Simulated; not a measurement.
# Rh2Sc6C8, a composed functional: a self-consistent calculation at fixed positions

Program: an electronic-structure code (development build), plane waves with its own PAW datasets. The cell is a known structure type with other elements put in, at an estimated volume. It was generated, and needn't be a real material.

## Input

Lengths are in Å, energies in eV and positions fractional. Keys for the starting density, mixing and convergence are left out.

```yaml
crystal:
  lattice:
    - [5.622115, 0.0, 0.0]
    - [2.811057, -6.085814, 0.0]
    - [1.40049, 0.0, -5.449415]
  atoms:
    - { symbol: Rh, position: [0.25683, 0.0, 0.74103] }
    - { symbol: Rh, position: [0.74317, 0.0, 0.25897] }
    - { symbol: Sc, position: [0.75256, 0.0, 0.754] }
    - { symbol: Sc, position: [0.24744, 0.0, 0.246] }
    - { symbol: Sc, position: [0.18784, 0.62432, 0.0] }
    - { symbol: Sc, position: [0.81216, 0.37568, 0.0] }
    - { symbol: Sc, position: [0.31155, 0.3769, 0.5] }
    - { symbol: Sc, position: [0.68845, 0.6231, 0.5] }
    - { symbol: C, position: [0.5413, 0.7514, 0.9183] }
    - { symbol: C, position: [0.7073, 0.7514, 0.0817] }
    - { symbol: C, position: [0.4587, 0.2486, 0.0817] }
    - { symbol: C, position: [0.2927, 0.2486, 0.9183] }
    - { symbol: C, position: [0.207, 0.7524, 0.5827] }
    - { symbol: C, position: [0.0406, 0.7524, 0.4173] }
    - { symbol: C, position: [0.793, 0.2476, 0.4173] }
    - { symbol: C, position: [0.9594, 0.2476, 0.5827] }
kpoints:
  mp_grid: { grid: [4, 3, 4], shift: [0.5, 0.0, 0.5] }
magnetization:
  spin_polarized: false
scf:
  occupations: { method: fermi_dirac }
  lower_state_search: "off"
hamiltonian:
  pseudopotentials: { kind: paw }
  xc:
    exchange: { pbe: { weight: 1.0, kappa: 1.056, mu: 0.1019 } }
    correlation: pbesol
basis:
  ecutwfc: 420
```

## Result

- Free energy: -27250.1967 eV per cell, -1703.1373 eV per atom (its zero depends on the PAW datasets)
- Energy extrapolated to zero smearing: -27250.1205 eV per cell
- Valence electrons: 132
- k-points at the start of the run: 24
- Spin: not polarised

Electrons near each atom are the smooth valence density's integral over a sphere (radii in Å: Rh 1.40, Sc 1.40, C 1.06). The spheres may overlap, only waves up to 11 Å⁻¹ are summed, and the values aren't ionic charges.

| Atom | Electrons |
|---|---|
| Rh 1 | 16.78 |
| Rh 2 | 16.78 |
| Sc 3 | 9.98 |
| Sc 4 | 9.98 |
| Sc 5 | 9.81 |
| Sc 6 | 9.81 |
| Sc 7 | 9.81 |
| Sc 8 | 9.81 |
| C 9 | 4.07 |
| C 10 | 4.07 |
| C 11 | 4.07 |
| C 12 | 4.07 |
| C 13 | 4.06 |
| C 14 | 4.06 |
| C 15 | 4.06 |
| C 16 | 4.06 |

Long-wave Fourier components of the smooth valence density, as its integral over the cell times exp(-iG·r), in electrons:

| h k l | d, Å | Re | Im |
|---|---|---|---|
| 0 1 0 | 6.086 | 22.5 | 0.00 |
| 0 0 1 | 5.449 | -1.15 | 0.00 |
| 1 0 0 | 4.971 | -0.85 | 0.00 |
| 1 1 0 | 4.971 | -0.85 | 0.00 |
| 1 0 1 | 4.175 | 14.0 | 0.00 |
| 1 1 1 | 4.175 | 14.0 | 0.00 |
| 0 1 1 | 4.060 | -1.05 | 0.00 |
| 0 1 -1 | 4.060 | -1.05 | 0.00 |
| 1 0 -1 | 3.316 | -13.4 | 0.00 |
| 1 1 -1 | 3.316 | -13.4 | 0.00 |
| 1 2 0 | 3.253 | -0.76 | 0.00 |
| 1 -1 0 | 3.253 | -0.76 | 0.00 |
| 0 2 0 | 3.043 | 16.0 | 0.00 |
| 1 2 1 | 2.997 | -8.13 | 0.00 |

This state isn't known to be the ground state.
